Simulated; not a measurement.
# O6TaYBa2Au2TmI, a composed functional: a self-consistent calculation at fixed positions

Program: an electronic-structure code (development build), plane waves with its own PAW datasets. The cell is a stack of two films. It was generated, and needn't be a real material.

## Input

Lengths are in Å, energies in eV and positions fractional. Keys for the starting density, mixing and convergence are left out.

```yaml
crystal:
  lattice:
    - [5.410108, 0.019201, 0.03432]
    - [2.684178, -4.736682, 0.036212]
    - [0.060545, -0.038885, 9.970123]
  atoms:
    - { symbol: O, position: [0.799298, 0.629427, 0.375043] }
    - { symbol: O, position: [0.769702, 0.120593, 0.351861] }
    - { symbol: O, position: [0.437022, 0.334496, 0.069595] }
    - { symbol: O, position: [0.448998, 0.830102, 0.085482] }
    - { symbol: Ta, position: [0.956806, 0.80645, 0.496433] }
    - { symbol: O, position: [0.252833, 0.663246, 0.374673] }
    - { symbol: O, position: [0.988309, 0.299081, 0.068486] }
    - { symbol: "Y", position: [0.636002, 0.4617, 0.222491] }
    - { symbol: Ba, position: [0.953018, 0.793489, 0.08338] }
    - { symbol: Ba, position: [0.279814, 0.129579, 0.359948] }
    - { symbol: Au, position: [0.79244, 0.761088, 0.727009] }
    - { symbol: Au, position: [0.475666, 0.405171, 0.92248] }
    - { symbol: Tm, position: [0.167945, 0.062911, 0.831351] }
    - { symbol: I, position: [0.481144, 0.421077, 0.633062] }
kpoints:
  mp_grid: { grid: [4, 4, 2], shift: [0.0, 0.5, 0.5] }
magnetization:
  spin_polarized: false
scf:
  occupations: { method: methfessel_paxton, width: 0.0672 }
  lower_state_search: "off"
hamiltonian:
  pseudopotentials: { kind: paw }
  xc:
    exchange: { pbe: { weight: 1.0, kappa: 0.909, mu: 0.2637 } }
    correlation: pbesol
basis:
  ecutwfc: 420
```

## Result

- Free energy: -76375.4397 eV per cell, -5455.3886 eV per atom (its zero depends on the PAW datasets)
- Energy extrapolated to zero smearing: -76375.4413 eV per cell
- Valence electrons: 158
- k-points at the start of the run: 16
- Spin: not polarised

Electrons near each atom are the smooth valence density's integral over a sphere (radii in Å: O 0.95, Ta 1.40, Y 1.40, Ba 1.40, Au 1.40, Tm 1.40, I 1.40). The spheres may overlap, only waves up to 11 Å⁻¹ are summed, and the values aren't ionic charges.

| Atom | Electrons |
|---|---|
| O 1 | 5.72 |
| O 2 | 5.75 |
| O 3 | 6.27 |
| O 4 | 5.59 |
| Ta 5 | 11.66 |
| O 6 | 5.80 |
| O 7 | 5.58 |
| Y 8 | 9.37 |
| Ba 9 | 7.49 |
| Ba 10 | 7.48 |
| Au 11 | 17.93 |
| Au 12 | 19.10 |
| Tm 13 | 20.78 |
| I 14 | 15.13 |

Long-wave Fourier components of the smooth valence density, as its integral over the cell times exp(-iG·r), in electrons:

| h k l | d, Å | Re | Im |
|---|---|---|---|
| 0 0 1 | 9.969 | 9.16 | 14.9 |
| 0 0 2 | 4.985 | -5.46 | 12.7 |
| 0 1 0 | 4.746 | -8.50 | 1.31 |
| 1 0 0 | 4.716 | -8.73 | 0.24 |
| 1 1 0 | 4.684 | 14.1 | 10.3 |
| 0 1 1 | 4.299 | -0.48 | -11.7 |
| 1 0 1 | 4.275 | -3.11 | -14.3 |
| 0 1 -1 | 4.272 | 0.84 | -25.4 |
| 1 1 1 | 4.263 | 2.83 | -19.1 |
| 1 0 -1 | 4.252 | -16.4 | -12.4 |
| 1 1 -1 | 4.215 | 7.24 | -11.6 |
| 0 1 2 | 3.451 | 0.14 | 12.1 |
| 1 1 2 | 3.439 | 21.4 | 22.3 |
| 1 0 2 | 3.438 | 13.7 | 0.35 |

This state isn't known to be the ground state.
